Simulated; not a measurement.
# S4TaCdCu2, r2SCANh: a self-consistent calculation at fixed positions

Program: an electronic-structure code (development build), plane waves with its own PAW datasets. The cell is a known structure type with other elements put in, at an estimated volume. It was generated, and needn't be a real material.

## Input

Lengths are in Å, energies in eV and positions fractional. Keys for the starting density, mixing and convergence are left out.

```yaml
crystal:
  lattice:
    - [0.0, 5.49544, 0.0]
    - [5.49544, 0.0, 0.0]
    - [2.74772, 2.74772, -5.37133]
  atoms:
    - { symbol: S, position: [0.39975, 0.39975, 0.7247] }
    - { symbol: S, position: [0.60025, 0.12445, 0.2753] }
    - { symbol: S, position: [0.87555, 0.87555, 0.7247] }
    - { symbol: S, position: [0.12445, 0.60025, 0.2753] }
    - { symbol: Ta, position: [0.5, 0.5, 0.0] }
    - { symbol: Cd, position: [0.0, 0.0, 0.0] }
    - { symbol: Cu, position: [0.75, 0.25, 0.5] }
    - { symbol: Cu, position: [0.25, 0.75, 0.5] }
kpoints:
  mp_grid: { grid: [2, 2, 2], shift: [0, 0, 0] }
magnetization:
  spin_polarized: false
scf:
  occupations: { method: cold, width: 0.0748 }
hamiltonian:
  pseudopotentials: { kind: paw }
  xc: r2scanh
basis:
  ecutwfc: 500
```

## Result

The hybrid ran on the mesh above. Its free energy and density were then corrected to a 4×4×4 mesh, by adding the change that an r2SCAN run showed between the two meshes.

- Free energy: -35098.9796 eV per cell, -4387.3724 eV per atom (its zero depends on the PAW datasets)
- Valence electrons: 95
- k-points at the start of the run: 4
- Spin: not polarised

Electrons near each atom are the smooth valence density's integral over a sphere (radii in Å: S 1.32, Ta 1.40, Cd 1.40, Cu 1.40). The spheres may overlap, only waves up to 11 Å⁻¹ are summed, and the values aren't ionic charges.

| Atom | Electrons |
|---|---|
| S 1 | 5.54 |
| S 2 | 5.54 |
| S 3 | 5.54 |
| S 4 | 5.54 |
| Ta 5 | 11.26 |
| Cd 6 | 18.81 |
| Cu 7 | 18.80 |
| Cu 8 | 18.80 |

Long-wave Fourier components of the smooth valence density, as its integral over the cell times exp(-iG·r), in electrons:

| h k l | d, Å | Re | Im |
|---|---|---|---|
| 0 0 1 | 5.371 | -10.1 | 0.00 |
| 0 1 0 | 4.893 | 6.32 | 0.00 |
| 0 1 1 | 4.893 | 6.32 | 0.00 |
| 1 0 0 | 4.893 | 6.32 | 0.00 |
| 1 0 1 | 4.893 | 6.32 | 0.00 |
| 1 1 1 | 3.886 | -8.26 | 0.00 |
| 1 -1 0 | 3.886 | -8.26 | 0.00 |
| 1 1 0 | 3.148 | 50.5 | 11.3 |
| 1 1 2 | 3.148 | 50.5 | -11.3 |
| 1 -1 1 | 3.148 | 50.5 | 11.3 |
| 1 -1 -1 | 3.148 | 50.5 | -11.3 |
| 0 1 2 | 3.000 | 7.69 | 0.00 |
| 0 1 -1 | 3.000 | 7.69 | 0.00 |
| 1 0 2 | 3.000 | 7.69 | 0.00 |

This state isn't known to be the ground state.
